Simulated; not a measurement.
# Si4Pr2, PBE: a self-consistent calculation at fixed positions

Program: an electronic-structure code (development build), plane waves with its own PAW datasets. The cell matches entry 1534310 of the Crystallography Open Database, at 1.022 times its volume per atom.

## Input

Lengths are in Å, energies in eV and positions fractional. Keys for the starting density, mixing and convergence are left out.

```yaml
crystal:
  lattice:
    - [-2.08872616, 2.08872616, 6.883531]
    - [2.08872616, -2.08872616, 6.883531]
    - [2.08872616, 2.08872616, -6.883531]
  atoms:
    - { symbol: Si, position: [0.4167, 0.4167, 0.0], spin: 0.0 }
    - { symbol: Si, position: [0.1667, 0.6667, 0.5], spin: 0.0 }
    - { symbol: Si, position: [0.3333, 0.8333, 0.5], spin: 0.0 }
    - { symbol: Si, position: [0.5833, 0.5833, 0.0], spin: 0.0 }
    - { symbol: Pr, position: [0.0, 0.0, 0.0], spin: 2.0 }
    - { symbol: Pr, position: [0.75, 0.25, 0.5], spin: 2.0 }
kpoints:
  mp_grid: { grid: [5, 5, 6], shift: [0.0, 0.0, 0.5] }
magnetization:
  spin_polarized: true
scf:
  occupations: { method: fermi_dirac, width: 0.0124 }
hamiltonian:
  pseudopotentials: { kind: paw }
  xc: pbe
basis:
  ecutwfc: 420
```

## Result

- Free energy: -16416.1857 eV per cell, -2736.0310 eV per atom (its zero depends on the PAW datasets)
- Energy extrapolated to zero smearing: -16416.1819 eV per cell
- Valence electrons: 42
- k-points at the start of the run: 75 (the crystal's symmetry wasn't imposed)
- Spin: collinear
- Total spin moment of the cell: about 4.6 μB

Electrons near each atom are the smooth valence density's integral over a sphere (radii in Å: Si 1.40, Pr 1.40). The spheres may overlap, only waves up to 11 Å⁻¹ are summed, and the values aren't ionic charges. The spin moments are the program's own, from other spheres that don't overlap.

| Atom | Electrons | Spin moment, μB |
|---|---|---|
| Si 1 | 3.61 | 0.00 |
| Si 2 | 3.61 | 0.00 |
| Si 3 | 3.61 | 0.00 |
| Si 4 | 3.61 | 0.00 |
| Pr 5 | 10.51 | 2.08 |
| Pr 6 | 10.51 | 2.08 |

Long-wave Fourier components of the smooth valence density, as its integral over the cell times exp(-iG·r), in electrons:

| h k l | d, Å | Re | Im |
|---|---|---|---|
| 0 1 0 | 3.998 | 4.43 | -4.43 |
| 0 1 -1 | 3.998 | 4.43 | 4.43 |
| 1 0 0 | 3.998 | 4.43 | 4.43 |
| 1 0 -1 | 3.998 | 4.43 | -4.43 |
| 2 2 -2 | 3.442 | 10.3 | 0.00 |
| 1 2 -2 | 3.089 | 5.79 | -5.79 |
| 1 2 -1 | 3.089 | 5.79 | 5.79 |
| 2 1 -2 | 3.089 | 5.79 | 5.79 |
| 2 1 -1 | 3.089 | 5.79 | -5.79 |
| 0 2 -1 | 2.715 | 11.1 | 0.00 |
| 1 1 0 | 2.715 | 11.1 | -0.01 |
| 1 1 -2 | 2.715 | 11.1 | -0.01 |
| 2 0 -1 | 2.715 | 11.1 | 0.00 |
| 2 3 -3 | 2.299 | 4.03 | 4.02 |

This state isn't known to be the ground state. An open f shell has many self-consistent states, and a run often ends in a higher one.
